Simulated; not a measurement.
# Re4Se8, PBE: a self-consistent calculation at fixed positions

Program: an electronic-structure code (development build), plane waves with its own PAW datasets. The cell is a known structure type with other elements put in, then strained and with its atoms displaced. It was generated, and needn't be a real material.

## Input

Lengths are in Å, energies in eV and positions fractional. Keys for the starting density, mixing and convergence are left out.

```yaml
crystal:
  lattice:
    - [5.768229, -0.030478, 0.045832]
    - [-0.030478, 6.157744, 0.096337]
    - [0.045832, 0.096337, 6.149456]
  atoms:
    - { symbol: Re, position: [0.009586, 0.962448, 0.003276] }
    - { symbol: Re, position: [0.490931, 0.011305, 0.509149] }
    - { symbol: Re, position: [0.463637, 0.480675, 0.030757] }
    - { symbol: Re, position: [0.989682, 0.523001, 0.517828] }
    - { symbol: Se, position: [0.401737, 0.367708, 0.352273] }
    - { symbol: Se, position: [0.131074, 0.637015, 0.841466] }
    - { symbol: Se, position: [0.874252, 0.118088, 0.613195] }
    - { symbol: Se, position: [0.650466, 0.848674, 0.107135] }
    - { symbol: Se, position: [0.626729, 0.646456, 0.612726] }
    - { symbol: Se, position: [0.885338, 0.360158, 0.126437] }
    - { symbol: Se, position: [0.12082, 0.899147, 0.367685] }
    - { symbol: Se, position: [0.395338, 0.11247, 0.8555] }
kpoints:
  mp_grid: { grid: [3, 3, 3], shift: [0.0, 0.5, 0.5] }
magnetization:
  spin_polarized: false
scf:
  occupations: { method: cold, width: 0.0472 }
  lower_state_search: "off"
hamiltonian:
  pseudopotentials: { kind: paw }
  xc: pbe
basis:
  ecutwfc: 420
```

## Result

- Free energy: -87220.6553 eV per cell, -7268.3879 eV per atom (its zero depends on the PAW datasets)
- Energy extrapolated to zero smearing: -87220.6554 eV per cell
- Valence electrons: 188
- k-points at the start of the run: 14
- Spin: not polarised

Electrons near each atom are the smooth valence density's integral over a sphere (radii in Å: Re 1.40, Se 1.40). The spheres may overlap, only waves up to 11 Å⁻¹ are summed, and the values aren't ionic charges.

| Atom | Electrons |
|---|---|
| Re 1 | 14.01 |
| Re 2 | 14.05 |
| Re 3 | 14.03 |
| Re 4 | 13.87 |
| Se 5 | 15.69 |
| Se 6 | 15.54 |
| Se 7 | 15.27 |
| Se 8 | 15.34 |
| Se 9 | 15.34 |
| Se 10 | 15.05 |
| Se 11 | 15.45 |
| Se 12 | 15.38 |

Long-wave Fourier components of the smooth valence density, as its integral over the cell times exp(-iG·r), in electrons:

| h k l | d, Å | Re | Im |
|---|---|---|---|
| 0 1 0 | 6.155 | 4.39 | 4.19 |
| 0 0 1 | 6.147 | -2.26 | 0.24 |
| 1 0 0 | 5.768 | -0.10 | 0.58 |
| 0 1 1 | 4.419 | -7.22 | 4.90 |
| 0 1 -1 | 4.283 | 3.79 | -2.36 |
| 1 0 1 | 4.239 | 1.62 | -1.40 |
| 1 -1 0 | 4.231 | 3.77 | -5.57 |
| 1 1 0 | 4.187 | 0.58 | 6.17 |
| 1 0 -1 | 4.173 | -1.79 | -3.56 |
| 1 1 1 | 3.514 | 2.54 | -3.10 |
| 1 -1 -1 | 3.502 | 7.41 | 15.8 |
| 1 -1 1 | 3.469 | 5.20 | -8.92 |
| 1 1 -1 | 3.409 | 7.36 | 12.5 |
| 0 2 0 | 3.078 | 27.0 | 1.68 |

This state isn't known to be the ground state.
